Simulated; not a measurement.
# Sm4As4Te4, PBE: a self-consistent calculation at fixed positions

Program: an electronic-structure code (development build), plane waves with its own PAW datasets. The cell matches entry 4321151 of the Crystallography Open Database, at 0.977 times its volume per atom.

## Input

Lengths are in Å, energies in eV and positions fractional. Keys for the starting density, mixing and convergence are left out.

```yaml
crystal:
  lattice:
    - [7.558628, 0.0, 0.0]
    - [0.0, 4.050286, 0.0]
    - [0.0, 0.0, 9.913134]
  atoms:
    - { symbol: Sm, position: [0.22726, 0.25, 0.34182] }
    - { symbol: Sm, position: [0.27274, 0.75, 0.84182] }
    - { symbol: Sm, position: [0.72726, 0.25, 0.15818] }
    - { symbol: Sm, position: [0.77274, 0.75, 0.65818] }
    - { symbol: As, position: [0.09371, 0.25, 0.03897] }
    - { symbol: As, position: [0.40629, 0.75, 0.53897] }
    - { symbol: As, position: [0.59371, 0.25, 0.46103] }
    - { symbol: As, position: [0.90629, 0.75, 0.96103] }
    - { symbol: Te, position: [0.08757, 0.25, 0.6491] }
    - { symbol: Te, position: [0.41243, 0.75, 0.1491] }
    - { symbol: Te, position: [0.58757, 0.25, 0.8509] }
    - { symbol: Te, position: [0.91243, 0.75, 0.3509] }
kpoints:
  mp_grid: { grid: [3, 5, 2], shift: [0.5, 0.5, 0.5] }
magnetization:
  spin_polarized: false
scf:
  occupations: { method: fermi_dirac }
  lower_state_search: "off"
hamiltonian:
  pseudopotentials: { kind: paw }
  xc: pbe
basis:
  ecutwfc: 420
```

## Result

- Free energy: -80318.3630 eV per cell, -6693.1969 eV per atom (its zero depends on the PAW datasets)
- Energy extrapolated to zero smearing: -80316.7908 eV per cell
- Valence electrons: 188
- k-points at the start of the run: 6
- Spin: not polarised

Electrons near each atom are the smooth valence density's integral over a sphere (radii in Å: Sm 1.40, As 1.40, Te 1.40). The spheres may overlap, only waves up to 11 Å⁻¹ are summed, and the values aren't ionic charges.

| Atom | Electrons |
|---|---|
| Sm 1 | 13.72 |
| Sm 2 | 13.72 |
| Sm 3 | 13.72 |
| Sm 4 | 13.72 |
| As 5 | 14.02 |
| As 6 | 14.02 |
| As 7 | 14.02 |
| As 8 | 14.02 |
| Te 9 | 14.21 |
| Te 10 | 14.21 |
| Te 11 | 14.21 |
| Te 12 | 14.21 |

Long-wave Fourier components of the smooth valence density, as its integral over the cell times exp(-iG·r), in electrons:

| h k l | d, Å | Re | Im |
|---|---|---|---|
| 1 0 1 | 6.011 | 11.2 | 0.00 |
| 1 0 -1 | 6.011 | 11.2 | 0.00 |
| 0 0 2 | 4.957 | 9.50 | 0.00 |
| 1 0 2 | 4.145 | 4.36 | 0.00 |
| 1 0 -2 | 4.145 | -4.36 | 0.00 |
| 2 0 0 | 3.779 | -2.33 | 0.00 |
| 0 1 1 | 3.749 | -10.1 | 0.00 |
| 0 1 -1 | 3.749 | 10.1 | 0.00 |
| 2 0 1 | 3.531 | 11.6 | 0.00 |
| 2 0 -1 | 3.531 | -11.6 | 0.00 |
| 1 1 1 | 3.359 | 10.1 | 0.00 |
| 1 1 -1 | 3.359 | 10.1 | 0.00 |
| 1 -1 1 | 3.359 | -10.1 | 0.00 |
| 1 -1 -1 | 3.359 | -10.1 | 0.00 |

This state isn't known to be the ground state.
